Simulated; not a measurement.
# B2Se4CdLi4Tl2Mg2, a composed functional: a self-consistent calculation at fixed positions

Program: an electronic-structure code (development build), plane waves with its own PAW datasets. The cell is a stack of two films. It was generated, and needn't be a real material.

## Input

Lengths are in Å, energies in eV and positions fractional. Keys for the starting density, mixing and convergence are left out.

```yaml
crystal:
  lattice:
    - [5.167383, 0.05414, 0.004886]
    - [-0.05414, -4.939863, -0.057884]
    - [0.012333, 0.146096, 12.768348]
  atoms:
    - { symbol: B, position: [0.021596, 0.498871, 0.262684] }
    - { symbol: Se, position: [0.311553, 0.224207, 0.350364] }
    - { symbol: Se, position: [0.738943, 0.204392, 0.179678] }
    - { symbol: Se, position: [0.737534, 0.758439, 0.351696] }
    - { symbol: Se, position: [0.289928, 0.797096, 0.181205] }
    - { symbol: B, position: [0.021698, 0.98495, 0.058592] }
    - { symbol: Cd, position: [0.532762, 0.490041, 0.056515] }
    - { symbol: Li, position: [0.634138, 0.35818, 0.502084] }
    - { symbol: Li, position: [0.133813, 0.860799, 0.761791] }
    - { symbol: Li, position: [0.144434, 0.863979, 0.500355] }
    - { symbol: Li, position: [0.637935, 0.349007, 0.761031] }
    - { symbol: Tl, position: [0.1358, 0.357202, 0.629041] }
    - { symbol: Tl, position: [0.628361, 0.85725, 0.890884] }
    - { symbol: Mg, position: [0.639236, 0.847852, 0.627687] }
    - { symbol: Mg, position: [0.136983, 0.361215, 0.888057] }
kpoints:
  mp_grid: { grid: [4, 4, 2], shift: [0.5, 0.0, 0.0] }
magnetization:
  spin_polarized: false
scf:
  occupations: { method: fermi_dirac, width: 0.0334 }
  lower_state_search: "off"
hamiltonian:
  pseudopotentials: { kind: paw }
  xc: { exchange: { rpw86: 0.32, b88: 0.68 }, correlation: pbe }
basis:
  ecutwfc: 420
```

## Result

- Free energy: -58222.0835 eV per cell, -3881.4722 eV per atom (its zero depends on the PAW datasets)
- Energy extrapolated to zero smearing: -58222.0695 eV per cell
- Valence electrons: 148
- k-points at the start of the run: 16
- Spin: not polarised

Electrons near each atom are the smooth valence density's integral over a sphere (radii in Å: B 1.15, Se 1.40, Cd 1.40, Li 1.40, Tl 1.40, Mg 1.40). The spheres may overlap, only waves up to 11 Å⁻¹ are summed, and the values aren't ionic charges.

| Atom | Electrons |
|---|---|
| B 1 | 2.40 |
| Se 2 | 14.85 |
| Se 3 | 15.04 |
| Se 4 | 14.87 |
| Se 5 | 14.99 |
| B 6 | 2.19 |
| Cd 7 | 18.88 |
| Li 8 | 2.57 |
| Li 9 | 2.58 |
| Li 10 | 2.52 |
| Li 11 | 2.59 |
| Tl 12 | 11.30 |
| Tl 13 | 11.27 |
| Mg 14 | 8.77 |
| Mg 15 | 8.75 |

Long-wave Fourier components of the smooth valence density, as its integral over the cell times exp(-iG·r), in electrons:

| h k l | d, Å | Re | Im |
|---|---|---|---|
| 0 0 1 | 12.766 | 11.8 | -28.1 |
| 0 0 2 | 6.383 | -11.3 | -7.17 |
| 1 0 0 | 5.167 | -23.3 | 3.98 |
| 0 1 0 | 4.938 | -6.56 | -0.55 |
| 1 0 1 | 4.792 | -11.4 | 15.8 |
| 1 0 -1 | 4.787 | -15.7 | -7.73 |
| 0 1 -1 | 4.642 | -10.2 | 3.21 |
| 0 1 1 | 4.570 | -10.5 | -2.14 |
| 0 0 3 | 4.255 | 8.13 | 6.41 |
| 1 0 2 | 4.019 | -7.90 | 7.55 |
| 1 0 -2 | 4.013 | -8.82 | -2.33 |
| 0 1 -2 | 3.950 | -11.6 | -7.20 |
| 0 1 2 | 3.863 | -15.8 | 6.96 |
| 1 -1 0 | 3.608 | 17.4 | 16.3 |

This state isn't known to be the ground state.
